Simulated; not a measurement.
# AsICa2P, PBEsol: a self-consistent calculation at fixed positions

Program: an electronic-structure code (development build), plane waves with its own PAW datasets. The cell is a crystal's, with a point defect. It was generated, and needn't be a real material.

## Input

Lengths are in Å, energies in eV and positions fractional. Keys for the starting density, mixing and convergence are left out.

```yaml
crystal:
  lattice:
    - [2.410305, 3.868388, -0.103862]
    - [-2.181265, 3.736152, 0.001623]
    - [-2.43586, 1.101557, 7.81047]
  atoms:
    - { symbol: As, position: [0.468202, 0.054528, 0.483161] }
    - { symbol: I, position: [0.017893, 0.987043, 0.009114] }
    - { symbol: Ca, position: [0.195704, 0.542593, 0.704658] }
    - { symbol: Ca, position: [0.768887, 0.484534, 0.309041] }
    - { symbol: P, position: [0.662702, 0.742982, 0.938484] }
kpoints:
  mp_grid: { grid: [5, 5, 3], shift: [0.5, 0.5, 0.0] }
magnetization:
  spin_polarized: false
scf:
  occupations: { method: gaussian, width: 0.0266 }
  lower_state_search: "off"
hamiltonian:
  pseudopotentials: { kind: paw }
  xc: pbesol
basis:
  ecutwfc: 420
```

## Result

- Free energy: -16574.9455 eV per cell, -3314.9891 eV per atom (its zero depends on the PAW datasets)
- Energy extrapolated to zero smearing: -16574.9451 eV per cell
- Valence electrons: 57
- k-points at the start of the run: 38
- Spin: not polarised

Electrons near each atom are the smooth valence density's integral over a sphere (radii in Å: As 1.40, I 1.40, Ca 1.40, P 1.39). The spheres may overlap, only waves up to 11 Å⁻¹ are summed, and the values aren't ionic charges.

| Atom | Electrons |
|---|---|
| As 1 | 14.05 |
| I 2 | 15.16 |
| Ca 3 | 8.40 |
| Ca 4 | 8.47 |
| P 5 | 4.54 |

Long-wave Fourier components of the smooth valence density, as its integral over the cell times exp(-iG·r), in electrons:

| h k l | d, Å | Re | Im |
|---|---|---|---|
| 0 0 1 | 7.767 | -0.40 | -0.54 |
| 1 0 0 | 3.935 | 2.07 | -0.98 |
| 0 0 2 | 3.883 | 14.9 | 3.89 |
| 1 0 -1 | 3.870 | 10.1 | 1.07 |
| 0 1 1 | 3.791 | 1.43 | 5.28 |
| 1 1 0 | 3.762 | -2.49 | -0.22 |
| 0 1 0 | 3.608 | 9.48 | 0.70 |
| 1 1 1 | 3.584 | 9.39 | -3.31 |
| 0 1 2 | 3.236 | 30.1 | -2.05 |
| 1 0 1 | 3.235 | 29.0 | 3.33 |
| 1 1 -1 | 3.217 | 30.2 | -1.93 |
| 1 0 -2 | 3.129 | 5.14 | 2.92 |
| 0 1 -1 | 2.921 | 6.73 | 6.91 |
| 1 1 2 | 2.909 | 6.60 | -4.16 |

This state isn't known to be the ground state.
